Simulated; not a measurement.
# Cl4Si2Mo8C2, r2SCAN: a self-consistent calculation at fixed positions

Program: an electronic-structure code (development build), plane waves with its own PAW datasets. The cell is disordered. It was generated, and needn't be a real material.

## Input

Lengths are in Å, energies in eV and positions fractional. Keys for the starting density, mixing and convergence are left out.

```yaml
crystal:
  lattice:
    - [7.849404, 0.481283, -0.992368]
    - [1.061721, 7.306742, -1.277231]
    - [0.372046, -0.083134, 6.785794]
  atoms:
    - { symbol: Cl, position: [0.309704, 0.12367, 0.061754] }
    - { symbol: Cl, position: [0.056383, 0.963765, 0.049483] }
    - { symbol: Cl, position: [0.769703, 0.549218, 0.242993] }
    - { symbol: Cl, position: [0.441455, 0.313954, 0.845613] }
    - { symbol: Si, position: [0.125176, 0.370495, 0.389294] }
    - { symbol: Si, position: [0.65806, 0.530535, 0.875797] }
    - { symbol: Mo, position: [0.039107, 0.447654, 0.949091] }
    - { symbol: Mo, position: [0.821394, 0.13394, 0.76145] }
    - { symbol: C, position: [0.338574, 0.428306, 0.170701] }
    - { symbol: C, position: [0.811424, 0.346119, 0.476446] }
    - { symbol: Mo, position: [0.628835, 0.795965, 0.598366] }
    - { symbol: Mo, position: [0.378204, 0.775434, 0.206061] }
    - { symbol: Mo, position: [0.222958, 0.074909, 0.639279] }
    - { symbol: Mo, position: [0.014017, 0.775674, 0.4036] }
    - { symbol: Mo, position: [0.515498, 0.21016, 0.424337] }
    - { symbol: Mo, position: [0.713248, 0.899597, 0.073942] }
kpoints:
  mp_grid: { grid: [3, 3, 3], shift: [0.5, 0.0, 0.0] }
magnetization:
  spin_polarized: false
scf:
  occupations: { method: fermi_dirac, width: 0.028 }
  lower_state_search: "off"
hamiltonian:
  pseudopotentials: { kind: paw }
  xc: r2scan
basis:
  ecutwfc: 500
```

## Result

- Free energy: -45818.7228 eV per cell, -2863.6702 eV per atom (its zero depends on the PAW datasets)
- Energy extrapolated to zero smearing: -45818.6948 eV per cell
- Valence electrons: 156
- k-points at the start of the run: 14
- Spin: not polarised

Electrons near each atom are the smooth valence density's integral over a sphere (radii in Å: Cl 1.28, Si 1.40, Mo 1.40, C 1.06). The spheres may overlap, only waves up to 11 Å⁻¹ are summed, and the values aren't ionic charges.

| Atom | Electrons |
|---|---|
| Cl 1 | 6.23 |
| Cl 2 | 6.17 |
| Cl 3 | 6.16 |
| Cl 4 | 6.18 |
| Si 5 | 2.81 |
| Si 6 | 2.90 |
| Mo 7 | 12.04 |
| Mo 8 | 12.03 |
| C 9 | 3.20 |
| C 10 | 3.07 |
| Mo 11 | 12.02 |
| Mo 12 | 12.02 |
| Mo 13 | 12.03 |
| Mo 14 | 12.02 |
| Mo 15 | 12.00 |
| Mo 16 | 12.05 |

Long-wave Fourier components of the smooth valence density, as its integral over the cell times exp(-iG·r), in electrons:

| h k l | d, Å | Re | Im |
|---|---|---|---|
| 1 0 0 | 7.726 | -2.33 | 5.33 |
| 0 1 0 | 7.210 | 19.8 | -0.23 |
| 0 0 1 | 6.688 | 0.93 | -5.90 |
| 1 1 0 | 5.937 | -16.7 | 1.99 |
| 0 1 -1 | 5.358 | -30.5 | -9.70 |
| 1 0 -1 | 5.145 | 15.9 | -9.07 |
| 1 0 1 | 4.973 | -0.49 | 3.62 |
| 1 1 -1 | 4.843 | -11.9 | -1.49 |
| 1 -1 0 | 4.789 | 3.69 | -2.75 |
| 0 1 1 | 4.548 | 15.7 | 6.19 |
| 1 1 1 | 4.123 | 2.16 | -1.38 |
| 1 -1 1 | 4.065 | -10.2 | 27.0 |
| 2 0 0 | 3.863 | -1.26 | -2.48 |
| 2 1 0 | 3.753 | -4.15 | -1.17 |

This state isn't known to be the ground state.
